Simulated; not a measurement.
# Ga4H4Sr2, a composed functional: a self-consistent calculation at fixed positions

Program: an electronic-structure code (development build), plane waves with its own PAW datasets. The cell is strained, with displaced atoms. It was generated, and needn't be a real material.

## Input

Lengths are in Å, energies in eV and positions fractional. Keys for the starting density, mixing and convergence are left out.

```yaml
crystal:
  lattice:
    - [2.18424, 3.826436, -4.722777]
    - [-2.181649, 3.795728, -0.023651]
    - [2.208293, 3.7819, 4.697961]
  atoms:
    - { symbol: Ga, position: [0.454128, 0.328483, 0.892855] }
    - { symbol: Ga, position: [0.936744, 0.311213, 0.39995] }
    - { symbol: Ga, position: [0.066472, 0.652859, 0.609924] }
    - { symbol: Ga, position: [0.564598, 0.671687, 0.104691] }
    - { symbol: H, position: [0.116518, 0.32857, 0.222723] }
    - { symbol: H, position: [0.610506, 0.336348, 0.721825] }
    - { symbol: H, position: [0.393928, 0.656052, 0.281202] }
    - { symbol: H, position: [0.902643, 0.662478, 0.785532] }
    - { symbol: Sr, position: [0.006037, 0.990492, 0.992693] }
    - { symbol: Sr, position: [0.508814, 0.007568, 0.499483] }
kpoints:
  mp_grid: { grid: [3, 5, 3], shift: [0.0, 0.0, 0.0] }
magnetization:
  spin_polarized: false
scf:
  occupations: { method: tetrahedron }
  lower_state_search: "off"
hamiltonian:
  pseudopotentials: { kind: paw }
  xc: { exchange: { pbe: 0.19, b88: 0.81 }, correlation: lda }
basis:
  ecutwfc: 420
```

## Result

- Free energy: -22567.1728 eV per cell, -2256.7173 eV per atom (its zero depends on the PAW datasets)
- Valence electrons: 76
- k-points at the start of the run: 23
- Spin: not polarised

Electrons near each atom are the smooth valence density's integral over a sphere (radii in Å: Ga 1.40, H 0.66, Sr 1.40). The spheres may overlap, only waves up to 11 Å⁻¹ are summed, and the values aren't ionic charges.

| Atom | Electrons |
|---|---|
| Ga 1 | 12.41 |
| Ga 2 | 12.29 |
| Ga 3 | 12.35 |
| Ga 4 | 12.33 |
| H 5 | 0.70 |
| H 6 | 0.74 |
| H 7 | 0.72 |
| H 8 | 0.73 |
| Sr 9 | 8.08 |
| Sr 10 | 8.06 |

Long-wave Fourier components of the smooth valence density, as its integral over the cell times exp(-iG·r), in electrons:

| h k l | d, Å | Re | Im |
|---|---|---|---|
| 1 0 0 | 5.916 | -0.46 | 1.13 |
| 0 0 1 | 5.914 | -0.06 | 1.03 |
| 1 0 -1 | 4.710 | -26.0 | -0.09 |
| 1 1 0 | 3.986 | 1.21 | 0.47 |
| 0 1 1 | 3.954 | 0.16 | 0.68 |
| 1 0 1 | 3.800 | -10.6 | 0.79 |
| 1 1 1 | 3.800 | -11.3 | -0.40 |
| 0 1 0 | 3.787 | -9.48 | -1.08 |
| 2 1 0 | 2.971 | 15.6 | -0.57 |
| 1 1 -1 | 2.965 | 34.9 | 0.18 |
| 2 0 0 | 2.958 | 35.9 | -2.78 |
| 0 0 2 | 2.957 | 15.2 | 0.33 |
| 0 1 2 | 2.944 | 36.1 | 1.38 |
| 1 -1 -1 | 2.938 | 13.7 | -1.18 |

This state isn't known to be the ground state.
